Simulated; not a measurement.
# Ga4As4Zn2, HSE06: a self-consistent calculation at fixed positions

Program: an electronic-structure code (development build), plane waves with its own PAW datasets. The cell is a known structure type with other elements put in, then strained and with its atoms displaced. It was generated, and needn't be a real material.

## Input

Lengths are in Å, energies in eV and positions fractional. Keys for the starting density, mixing and convergence are left out.

```yaml
crystal:
  lattice:
    - [0.035471, 0.053305, 5.953654]
    - [6.052319, -2.8977, 2.985132]
    - [6.085969, 3.032354, -2.912471]
  atoms:
    - { symbol: Ga, position: [0.315843, 0.034099, 0.677106] }
    - { symbol: Ga, position: [0.67932, 0.954899, 0.343271] }
    - { symbol: Ga, position: [0.204545, 0.665662, 0.056503] }
    - { symbol: Ga, position: [0.782761, 0.337392, 0.947268] }
    - { symbol: As, position: [0.273346, 0.827729, 0.389667] }
    - { symbol: As, position: [0.715474, 0.190453, 0.594474] }
    - { symbol: As, position: [0.16287, 0.407469, 0.798968] }
    - { symbol: As, position: [0.808257, 0.58818, 0.183673] }
    - { symbol: Zn, position: [0.23961, 0.489353, 0.507821] }
    - { symbol: Zn, position: [0.760018, 0.508243, 0.513292] }
kpoints:
  mp_grid: { grid: [3, 2, 2], shift: [0, 0, 0] }
magnetization:
  spin_polarized: false
scf:
  occupations: { method: fermi_dirac }
hamiltonian:
  pseudopotentials: { kind: paw }
  xc: hse06
basis:
  ecutwfc: 420
```

## Result

The hybrid ran on the mesh above. Its free energy and density were then corrected to a 4×4×4 mesh, by adding the change that a PBE run showed between the two meshes.

- Free energy: -41197.2516 eV per cell, -4119.7252 eV per atom (its zero depends on the PAW datasets)
- Valence electrons: 136
- k-points at the start of the run: 8
- Spin: not polarised

Electrons near each atom are the smooth valence density's integral over a sphere (radii in Å: Ga 1.40, As 1.40, Zn 1.40). The spheres may overlap, only waves up to 11 Å⁻¹ are summed, and the values aren't ionic charges.

| Atom | Electrons |
|---|---|
| Ga 1 | 11.57 |
| Ga 2 | 11.57 |
| Ga 3 | 11.57 |
| Ga 4 | 11.58 |
| As 5 | 14.04 |
| As 6 | 14.05 |
| As 7 | 14.33 |
| As 8 | 14.04 |
| Zn 9 | 11.74 |
| Zn 10 | 12.02 |

Long-wave Fourier components of the smooth valence density, as its integral over the cell times exp(-iG·r), in electrons:

| h k l | d, Å | Re | Im |
|---|---|---|---|
| 0 1 1 | 6.068 | 21.8 | -0.65 |
| 0 0 1 | 5.414 | -22.6 | 1.33 |
| 1 1 0 | 5.369 | -1.62 | -3.02 |
| 1 0 -1 | 5.320 | -0.18 | -1.39 |
| 0 1 0 | 5.318 | -21.7 | -0.21 |
| 1 0 0 | 4.258 | 3.89 | 0.86 |
| 1 1 -1 | 4.182 | 0.48 | 0.45 |
| 1 1 1 | 3.526 | 0.07 | -3.48 |
| 1 0 -2 | 3.455 | -6.93 | 5.61 |
| 1 -1 -1 | 3.446 | 7.15 | -0.50 |
| 1 2 0 | 3.431 | 9.70 | -0.55 |
| 0 1 2 | 3.386 | -23.3 | 5.35 |
| 1 2 1 | 3.364 | -3.20 | 1.90 |
| 1 -1 -2 | 3.328 | 2.22 | 0.36 |

This state isn't known to be the ground state.
